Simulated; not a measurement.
# Si12Sc, r2SCAN: a self-consistent calculation at fixed positions

Program: an electronic-structure code (development build), plane waves with its own PAW datasets. The system is an isolated atom, molecule or cluster in a periodic box.

## Input

Lengths are in Å, energies in eV and positions fractional. Keys for the starting density, mixing and convergence are left out.

```yaml
crystal:
  lattice:
    - [11.558809, 0.0, 0.0]
    - [0.0, 11.558809, 0.0]
    - [0.0, 0.0, 11.558809]
  atoms:
    - { symbol: Si, position: [0.499984433, 0.320238341, 0.335397558] }
    - { symbol: Si, position: [0.499984433, 0.320238341, 0.664602442] }
    - { symbol: Si, position: [0.344313907, 0.410132652, 0.335397558] }
    - { symbol: Si, position: [0.344313907, 0.589867348, 0.335397558] }
    - { symbol: Si, position: [0.344313907, 0.410132652, 0.664602442] }
    - { symbol: Si, position: [0.344313907, 0.589867348, 0.664602442] }
    - { symbol: Si, position: [0.655654959, 0.410132652, 0.335397558] }
    - { symbol: Si, position: [0.655654959, 0.589867348, 0.335397558] }
    - { symbol: Si, position: [0.655654959, 0.410132652, 0.664602442] }
    - { symbol: Si, position: [0.655654959, 0.589867348, 0.664602442] }
    - { symbol: Si, position: [0.499984433, 0.679761659, 0.335397558] }
    - { symbol: Sc, position: [0.5, 0.5, 0.5] }
    - { symbol: Si, position: [0.499984433, 0.679761659, 0.664602442] }
kpoints:
  mp_grid: { grid: [1, 1, 1], shift: [0.0, 0.0, 0.0] }
magnetization:
  spin_polarized: true
scf:
  occupations: { method: fermi_dirac }
hamiltonian:
  pseudopotentials: { kind: paw }
  xc: r2scan
basis:
  ecutwfc: 500
```

## Result

- Free energy: -9788.1181 eV per cell, -752.9322 eV per atom (its zero depends on the PAW datasets)
- Energy extrapolated to zero smearing: -9787.9805 eV per cell
- Valence electrons: 59
- k-points at the start of the run: 1
- Spin: collinear
- Total spin moment of the cell: about 2.4 μB

Electrons near each atom are the smooth valence density's integral over a sphere (radii in Å: Si 1.40, Sc 1.40). The spheres may overlap, only waves up to 11 Å⁻¹ are summed, and the values aren't ionic charges. The spin moments are the program's own, from other spheres that don't overlap.

| Atom | Electrons | Spin moment, μB |
|---|---|---|
| Si 1 | 3.57 | 0.05 |
| Si 2 | 3.57 | 0.05 |
| Si 3 | 3.57 | 0.04 |
| Si 4 | 3.57 | 0.04 |
| Si 5 | 3.57 | 0.04 |
| Si 6 | 3.57 | 0.04 |
| Si 7 | 3.57 | 0.04 |
| Si 8 | 3.57 | 0.04 |
| Si 9 | 3.57 | 0.04 |
| Si 10 | 3.57 | 0.04 |
| Si 11 | 3.57 | 0.05 |
| Sc 12 | 9.70 | 0.16 |
| Si 13 | 3.57 | 0.05 |

Long-wave Fourier components of the smooth valence density, as its integral over the cell times exp(-iG·r), in electrons:

| h k l | d, Å | Re | Im |
|---|---|---|---|
| 0 0 1 | 11.559 | -32.9 | 0.00 |
| 0 1 0 | 11.559 | -41.5 | 0.00 |
| 1 0 0 | 11.559 | -41.5 | 0.00 |
| 0 1 1 | 8.173 | 24.5 | 0.00 |
| 0 1 -1 | 8.173 | 24.5 | 0.00 |
| 1 0 1 | 8.173 | 24.5 | 0.00 |
| 1 0 -1 | 8.173 | 24.5 | 0.00 |
| 1 1 0 | 8.173 | 28.5 | 0.00 |
| 1 -1 0 | 8.173 | 28.5 | 0.00 |
| 1 1 1 | 6.673 | -18.2 | 0.00 |
| 1 1 -1 | 6.673 | -18.2 | 0.00 |
| 1 -1 1 | 6.673 | -18.2 | 0.00 |
| 1 -1 -1 | 6.673 | -18.2 | 0.00 |
| 0 0 2 | 5.779 | -6.93 | 0.00 |

This state isn't known to be the ground state.
